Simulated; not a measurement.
# FeAs, PBE +U: a self-consistent calculation at fixed positions

Program: an electronic-structure code (development build), plane waves with its own PAW datasets. The cell is a known structure type with other elements put in, at an estimated volume. It was generated, and needn't be a real material.

## Input

Lengths are in Å, energies in eV and positions fractional. Keys for the starting density, mixing and convergence are left out.

```yaml
crystal:
  lattice:
    - [0.0, 2.87151131, 2.87151131]
    - [2.87151131, 0.0, 2.87151131]
    - [2.87151131, 2.87151131, 0.0]
  atoms:
    - { symbol: Fe, position: [0.0, 0.0, 0.0], spin: 5.0 }
    - { symbol: As, position: [0.25, 0.25, 0.25] }
kpoints:
  mp_grid: { grid: [5, 5, 5], shift: [0.0, 0.0, 0.0] }
magnetization:
  spin_polarized: true
scf:
  occupations: { method: fermi_dirac }
hamiltonian:
  pseudopotentials: { kind: paw }
  xc: pbe
  hubbard:
    projectors: all-electron-ortho-atomic
    sites: [{ species: Fe, l: d, u_eff: 4.4 }]
basis:
  ecutwfc: 420
```

## Result

- Free energy: -9333.7934 eV per cell, -4666.8967 eV per atom (its zero depends on the PAW datasets)
- Energy extrapolated to zero smearing: -9333.7807 eV per cell
- Valence electrons: 31
- k-points at the start of the run: 63 (the crystal's symmetry wasn't imposed)
- Spin: collinear
- Total spin moment of the cell: about 3.0 μB

Electrons near each atom are the smooth valence density's integral over a sphere (radii in Å: Fe 1.40, As 1.40). The spheres may overlap, only waves up to 11 Å⁻¹ are summed, and the values aren't ionic charges. The spin moments are the program's own, from other spheres that don't overlap.

| Atom | Electrons | Spin moment, μB |
|---|---|---|
| Fe 1 | 15.22 | 3.29 |
| As 2 | 14.12 | -0.30 |

Eigenvalues of the Hubbard occupation matrices (spin up; spin down):

- Fe 1 3d: 0.97 0.98 0.98 0.99 0.99; 0.04 0.10 0.16 0.16 0.98

Long-wave Fourier components of the smooth valence density, as the integral over the cell of the density times exp(-iG·r), in electrons:

| h k l | d, Å | Re | Im |
|---|---|---|---|
| 0 0 1 | 3.316 | 11.9 | -10.7 |
| 0 1 0 | 3.316 | 11.9 | -10.7 |
| 1 0 0 | 3.316 | 11.9 | -10.7 |
| 1 1 1 | 3.316 | 11.9 | 10.7 |
| 0 1 1 | 2.872 | 1.25 | 0.00 |
| 1 0 1 | 2.872 | 1.38 | 0.00 |
| 1 1 0 | 2.872 | 1.25 | 0.00 |
| 0 1 -1 | 2.030 | 15.8 | 0.00 |
| 1 0 -1 | 2.030 | 15.6 | 0.00 |
| 1 1 2 | 2.030 | 15.8 | 0.00 |
| 1 -1 0 | 2.030 | 15.8 | 0.00 |
| 1 2 1 | 2.030 | 15.6 | 0.00 |
| 2 1 1 | 2.030 | 15.8 | 0.00 |
| 0 1 2 | 1.732 | 7.15 | 6.04 |

This state isn't known to be the ground state.
